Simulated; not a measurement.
# NdSr15O16, PBE: a self-consistent calculation at fixed positions

Program: an electronic-structure code (development build), plane waves with its own PAW datasets. The cell is a crystal's, with a point defect. It was generated, and needn't be a real material.

## Input

Lengths are in Å, energies in eV and positions fractional. Keys for the starting density, mixing and convergence are left out.

```yaml
crystal:
  lattice:
    - [-5.161968, 5.161968, 5.161968]
    - [5.161968, -5.161968, 5.161968]
    - [5.161968, 5.161968, -5.161968]
  atoms:
    - { symbol: Nd, position: [0.0, 0.0, 0.0], spin: 4.0 }
    - { symbol: Sr, position: [0.0, 0.25, 0.75] }
    - { symbol: Sr, position: [0.0, 0.5, 0.5] }
    - { symbol: Sr, position: [0.0, 0.75, 0.25] }
    - { symbol: Sr, position: [0.25, 0.0, 0.75] }
    - { symbol: Sr, position: [0.25, 0.25, 0.5] }
    - { symbol: Sr, position: [0.25, 0.5, 0.25] }
    - { symbol: Sr, position: [0.25, 0.75, 0.0] }
    - { symbol: Sr, position: [0.5, 0.0, 0.5] }
    - { symbol: Sr, position: [0.5, 0.25, 0.25] }
    - { symbol: Sr, position: [0.5, 0.5, 0.0] }
    - { symbol: Sr, position: [0.5, 0.75, 0.75] }
    - { symbol: Sr, position: [0.75, 0.0, 0.25] }
    - { symbol: Sr, position: [0.75, 0.25, 0.0] }
    - { symbol: Sr, position: [0.75, 0.5, 0.75] }
    - { symbol: Sr, position: [0.75, 0.75, 0.5] }
    - { symbol: O, position: [0.5, 0.5, 0.5] }
    - { symbol: O, position: [0.5, 0.75, 0.25] }
    - { symbol: O, position: [0.5, 0.0, 0.0] }
    - { symbol: O, position: [0.5, 0.25, 0.75] }
    - { symbol: O, position: [0.75, 0.5, 0.25] }
    - { symbol: O, position: [0.742725661, 0.742725661, 0.0] }
    - { symbol: O, position: [0.742725661, 0.0, 0.742725661] }
    - { symbol: O, position: [0.75, 0.25, 0.5] }
    - { symbol: O, position: [0.0, 0.5, 0.0] }
    - { symbol: O, position: [0.0, 0.742725661, 0.742725661] }
    - { symbol: O, position: [0.0, 0.0, 0.5] }
    - { symbol: O, position: [0.0, 0.257274339, 0.257274339] }
    - { symbol: O, position: [0.25, 0.5, 0.75] }
    - { symbol: O, position: [0.25, 0.75, 0.5] }
    - { symbol: O, position: [0.257274339, 0.0, 0.257274339] }
    - { symbol: O, position: [0.257274339, 0.257274339, 0.0] }
kpoints:
  mp_grid: { grid: [3, 3, 3], shift: [0.0, 0.0, 0.0] }
magnetization:
  spin_polarized: true
scf:
  occupations: { method: gaussian, width: 0.0915 }
hamiltonian:
  pseudopotentials: { kind: paw }
  xc: pbe
basis:
  ecutwfc: 420
```

## Result

- Free energy: -69620.1569 eV per cell, -2175.6299 eV per atom (its zero depends on the PAW datasets)
- Energy extrapolated to zero smearing: -69620.1433 eV per cell
- Valence electrons: 260
- k-points at the start of the run: 14 (the crystal's symmetry wasn't imposed)
- Spin: collinear

Electrons near each atom are the smooth valence density's integral over a sphere (radii in Å: Nd 1.40, Sr 1.40, O 0.95). The spheres may overlap, only waves up to 11 Å⁻¹ are summed, and the values aren't ionic charges. The spin moments are the program's own, from other spheres that don't overlap.

| Atom | Electrons | Spin moment, μB |
|---|---|---|
| Nd 1 | 11.60 | 3.47 |
| Sr 2 | 8.15 | 0.00 |
| Sr 3 | 8.17 | 0.00 |
| Sr 4 | 8.15 | 0.00 |
| Sr 5 | 8.15 | 0.00 |
| Sr 6 | 8.15 | 0.00 |
| Sr 7 | 8.15 | 0.00 |
| Sr 8 | 8.15 | 0.00 |
| Sr 9 | 8.17 | 0.00 |
| Sr 10 | 8.15 | 0.00 |
| Sr 11 | 8.17 | 0.00 |
| Sr 12 | 8.15 | 0.00 |
| Sr 13 | 8.15 | 0.00 |
| Sr 14 | 8.15 | 0.00 |
| Sr 15 | 8.15 | 0.00 |
| Sr 16 | 8.15 | 0.00 |
| O 17 | 5.62 | 0.00 |
| O 18 | 5.62 | 0.00 |
| O 19 | 5.62 | 0.00 |
| O 20 | 5.62 | 0.00 |
| O 21 | 5.62 | 0.00 |
| O 22 | 5.62 | -0.01 |
| O 23 | 5.62 | -0.01 |
| O 24 | 5.62 | 0.00 |
| O 25 | 5.62 | 0.00 |
| O 26 | 5.62 | -0.01 |
| O 27 | 5.62 | 0.00 |
| O 28 | 5.62 | -0.01 |
| O 29 | 5.62 | 0.00 |
| O 30 | 5.62 | 0.00 |
| O 31 | 5.62 | -0.01 |
| O 32 | 5.62 | -0.01 |

Long-wave Fourier components of the smooth valence density, as its integral over the cell times exp(-iG·r), in electrons:

| h k l | d, Å | Re | Im |
|---|---|---|---|
| 0 0 1 | 7.300 | 2.38 | 0.00 |
| 0 1 0 | 7.300 | 2.37 | 0.00 |
| 0 1 -1 | 7.300 | 2.37 | 0.00 |
| 1 0 0 | 7.300 | 2.38 | 0.00 |
| 1 0 -1 | 7.300 | 2.38 | 0.00 |
| 1 -1 0 | 7.300 | 2.37 | 0.00 |
| 1 1 -1 | 5.162 | 3.14 | 0.00 |
| 1 -1 1 | 5.162 | 3.14 | 0.00 |
| 1 -1 -1 | 5.162 | 3.14 | 0.00 |
| 0 1 1 | 4.215 | 1.86 | 0.00 |
| 0 1 -2 | 4.215 | 1.86 | 0.00 |
| 0 2 -1 | 4.215 | 1.84 | 0.00 |
| 1 0 1 | 4.215 | 1.87 | 0.00 |
| 1 0 -2 | 4.215 | 1.87 | 0.00 |

This state isn't known to be the ground state. An open f shell has many self-consistent states, and a run often ends in a higher one.
